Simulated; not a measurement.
# P2Mn2Li2, PBE: a self-consistent calculation at fixed positions

Program: an electronic-structure code (development build), plane waves with its own PAW datasets. The cell is a known structure type with other elements put in, at an estimated volume. It was generated, and needn't be a real material.

## Input

Lengths are in Å, energies in eV and positions fractional. Keys for the starting density, mixing and convergence are left out.

```yaml
crystal:
  lattice:
    - [3.73780519, 0.0, 0.0]
    - [0.0, 3.73780519, 0.0]
    - [0.0, 0.0, 6.26482639]
  atoms:
    - { symbol: P, position: [0.25, 0.25, 0.23626] }
    - { symbol: P, position: [0.75, 0.75, 0.76374] }
    - { symbol: Mn, position: [0.75, 0.25, 0.0], spin: 2.55, spin_axis: [0.44721, 0.0, 0.89443] }
    - { symbol: Mn, position: [0.25, 0.75, 0.0], spin: 2.55, spin_axis: [0.44721, 0.0, -0.89443] }
    - { symbol: Li, position: [0.25, 0.25, 0.655] }
    - { symbol: Li, position: [0.75, 0.75, 0.345] }
kpoints:
  mp_grid: { grid: [5, 5, 3], shift: [0.5, 0.5, 0.0] }
magnetization:
  noncollinear: true
  spin_orbit: false
scf:
  occupations: { method: fermi_dirac }
hamiltonian:
  pseudopotentials: { kind: paw }
  xc: pbe
basis:
  ecutwfc: 420
```

## Result

- Free energy: -9722.1278 eV per cell, -1620.3546 eV per atom (its zero depends on the PAW datasets)
- Valence electrons: 46
- Spin: spinor wavefunctions
- Total spin moment of the cell: about (0.8, 0.0, 0.0) μB

Electrons near each atom are the smooth valence density's integral over a sphere (radii in Å: P 1.39, Mn 1.40, Li 1.40). The spheres may overlap, only waves up to 11 Å⁻¹ are summed, and the values aren't ionic charges. The spin moments are the program's own, under a smooth weight round each atom that overlaps its neighbours', so an atom can show some of a neighbour's spin and they needn't add up to the total.

| Atom | Electrons | Spin moment (x, y, z), μB |
|---|---|---|
| P 1 | 4.77 | 0.00, 0.00, 0.00 |
| P 2 | 4.77 | 0.00, 0.00, 0.00 |
| Mn 3 | 14.79 | 0.39, 0.00, 2.45 |
| Mn 4 | 14.79 | 0.39, 0.00, -2.45 |
| Li 5 | 2.77 | 0.00, 0.00, 0.00 |
| Li 6 | 2.77 | 0.00, 0.00, 0.00 |

Long-wave Fourier components of the smooth valence density, as its integral over the cell times exp(-iG·r), in electrons:

| h k l | d, Å | Re | Im |
|---|---|---|---|
| 0 0 1 | 6.265 | 25.1 | 0.00 |
| 0 1 1 | 3.210 | -0.92 | 0.00 |
| 0 1 -1 | 3.210 | 0.92 | 0.00 |
| 1 0 1 | 3.210 | -0.92 | 0.00 |
| 1 0 -1 | 3.210 | 0.92 | 0.00 |
| 0 0 2 | 3.132 | 16.0 | 0.00 |
| 1 1 0 | 2.643 | 13.0 | 0.00 |
| 1 -1 0 | 2.643 | -13.0 | 0.00 |
| 1 1 1 | 2.435 | 19.6 | 0.00 |
| 1 1 -1 | 2.435 | 19.6 | 0.00 |
| 1 -1 1 | 2.435 | -19.6 | 0.00 |
| 1 -1 -1 | 2.435 | -19.6 | 0.00 |
| 0 1 2 | 2.401 | -3.36 | 0.00 |
| 0 1 -2 | 2.401 | 3.36 | 0.00 |

This state isn't known to be the ground state.
